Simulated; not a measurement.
# TiS2, PBE0: a self-consistent calculation at fixed positions

Program: an electronic-structure code (development build), plane waves with its own PAW datasets. The cell is a known structure type with other elements put in, at an estimated volume. It was generated, and needn't be a real material.

## Input

Lengths are in Å, energies in eV and positions fractional. Keys for the starting density, mixing and convergence are left out.

```yaml
crystal:
  lattice:
    - [3.352728, 0.0, 0.0]
    - [-1.676364, 2.903551, 0.0]
    - [0.0, 0.0, 5.821199]
  atoms:
    - { symbol: Ti, position: [0.0, 0.0, 0.0], spin: 1.0 }
    - { symbol: S, position: [0.33333, 0.66667, 0.2491], spin: 0.0 }
    - { symbol: S, position: [0.66667, 0.33333, 0.7509], spin: 0.0 }
kpoints:
  mp_grid: { grid: [4, 4, 2], shift: [0, 0, 0] }
magnetization:
  spin_polarized: true
scf:
  occupations: { method: cold, width: 0.1646 }
hamiltonian:
  pseudopotentials: { kind: paw }
  xc: pbe0
basis:
  ecutwfc: 420
```

## Result

The hybrid ran on the mesh above. Its free energy and density were then corrected to a 6×6×3 mesh, by adding the change that a PBE run showed between the two meshes.

- Free energy: -4308.9300 eV per cell, -1436.3100 eV per atom (its zero depends on the PAW datasets)
- Valence electrons: 24
- k-points at the start of the run: 8
- Spin: collinear, with every site's spin moment under 0.01 μB

Electrons near each atom are the smooth valence density's integral over a sphere (radii in Å: Ti 1.40, S 1.32). The spheres may overlap, only waves up to 11 Å⁻¹ are summed, and the values aren't ionic charges.

| Atom | Electrons |
|---|---|
| Ti 1 | 11.03 |
| S 2 | 5.42 |
| S 3 | 5.42 |

Long-wave Fourier components of the smooth valence density, as its integral over the cell times exp(-iG·r), in electrons:

| h k l | d, Å | Re | Im |
|---|---|---|---|
| 0 0 1 | 5.821 | 10.2 | 0.00 |
| 0 0 2 | 2.911 | 1.99 | 0.00 |
| 1 0 0 | 2.904 | 4.46 | 0.00 |
| 0 1 0 | 2.904 | 4.46 | 0.00 |
| 1 -1 0 | 2.904 | 4.46 | 0.00 |
| 0 1 1 | 2.598 | 9.65 | 0.00 |
| 0 1 -1 | 2.598 | 2.81 | 0.00 |
| 1 0 1 | 2.598 | 2.81 | 0.00 |
| 1 0 -1 | 2.598 | 9.65 | 0.00 |
| 1 -1 1 | 2.598 | 9.65 | 0.00 |
| 1 -1 -1 | 2.598 | 2.81 | 0.00 |
| 1 0 2 | 2.056 | 5.66 | 0.00 |
| 1 0 -2 | 2.056 | 5.99 | 0.00 |
| 0 1 2 | 2.056 | 5.99 | 0.00 |

This state isn't known to be the ground state. A hybrid can settle in a wrong state on a partly filled d or f shell, so these values are doubtful.
